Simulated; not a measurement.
# Pt2F8Pd, a composed functional: a self-consistent calculation at fixed positions

Program: an electronic-structure code (development build), plane waves with its own PAW datasets. The cell is a crystal's, with a point defect. It was generated, and needn't be a real material.

## Input

Lengths are in Å, energies in eV and positions fractional. Keys for the starting density, mixing and convergence are left out.

```yaml
crystal:
  lattice:
    - [-0.061571, 4.836635, 2.98613]
    - [0.001124, -4.736065, 2.822668]
    - [5.079528, -0.082666, -2.955141]
  atoms:
    - { symbol: Pt, position: [0.993322, 0.998488, 0.993955] }
    - { symbol: Pt, position: [0.755037, 0.260385, 0.501287] }
    - { symbol: F, position: [0.291135, 0.013411, 0.316413] }
    - { symbol: F, position: [0.676254, 0.956983, 0.672777] }
    - { symbol: F, position: [0.709415, 0.927173, 0.178364] }
    - { symbol: F, position: [0.751895, 0.52443, 0.810629] }
    - { symbol: F, position: [0.768483, 0.487195, 0.320659] }
    - { symbol: F, position: [0.165208, 0.445055, 0.672841] }
    - { symbol: F, position: [0.194987, 0.411133, 0.168581] }
    - { symbol: F, position: [0.246769, 0.014717, 0.822157] }
    - { symbol: Pd, position: [0.287327, 0.798121, 0.579833] }
kpoints:
  mp_grid: { grid: [4, 4, 4], shift: [0.0, 0.5, 0.0] }
magnetization:
  spin_polarized: false
scf:
  occupations: { method: fermi_dirac }
  lower_state_search: "off"
hamiltonian:
  pseudopotentials: { kind: paw }
  xc: { exchange: { b88: 0.53, slater: 0.47 }, correlation: pbe }
total_charge: -2
basis:
  ecutwfc: 420
```

## Result

- Free energy: -37989.2479 eV per cell, -3453.5680 eV per atom (its zero depends on the PAW datasets)
- Energy extrapolated to zero smearing: -37989.1500 eV per cell
- Valence electrons: 112
- k-points at the start of the run: 32
- Spin: not polarised

Electrons near each atom are the smooth valence density's integral over a sphere (radii in Å: Pt 1.40, F 0.96, Pd 1.40). The spheres may overlap, only waves up to 11 Å⁻¹ are summed, and the values aren't ionic charges.

| Atom | Electrons |
|---|---|
| Pt 1 | 17.65 |
| Pt 2 | 17.86 |
| F 3 | 6.74 |
| F 4 | 6.88 |
| F 5 | 6.70 |
| F 6 | 6.74 |
| F 7 | 6.81 |
| F 8 | 6.83 |
| F 9 | 6.81 |
| F 10 | 6.91 |
| Pd 11 | 18.46 |

Long-wave Fourier components of the smooth valence density, as its integral over the cell times exp(-iG·r), in electrons:

| h k l | d, Å | Re | Im |
|---|---|---|---|
| 0 0 1 | 5.048 | -13.4 | 7.90 |
| 1 -1 0 | 4.784 | -15.3 | -1.18 |
| 1 0 -1 | 4.553 | 10.4 | -1.74 |
| 1 0 0 | 4.467 | 11.3 | 0.95 |
| 0 1 -1 | 4.419 | 19.2 | 0.17 |
| 0 1 0 | 4.383 | 17.7 | -1.52 |
| 1 -1 -1 | 3.494 | 38.6 | 8.25 |
| 1 -1 1 | 3.451 | 39.6 | -4.90 |
| 1 1 -1 | 2.903 | -11.3 | 0.79 |
| 1 0 -2 | 2.830 | 18.1 | 1.78 |
| 0 1 -2 | 2.786 | 2.56 | -2.22 |
| 1 0 1 | 2.768 | 17.5 | -1.16 |
| 0 1 1 | 2.759 | 2.14 | 2.68 |
| 2 -1 -1 | 2.746 | 12.6 | -0.28 |

This state isn't known to be the ground state.
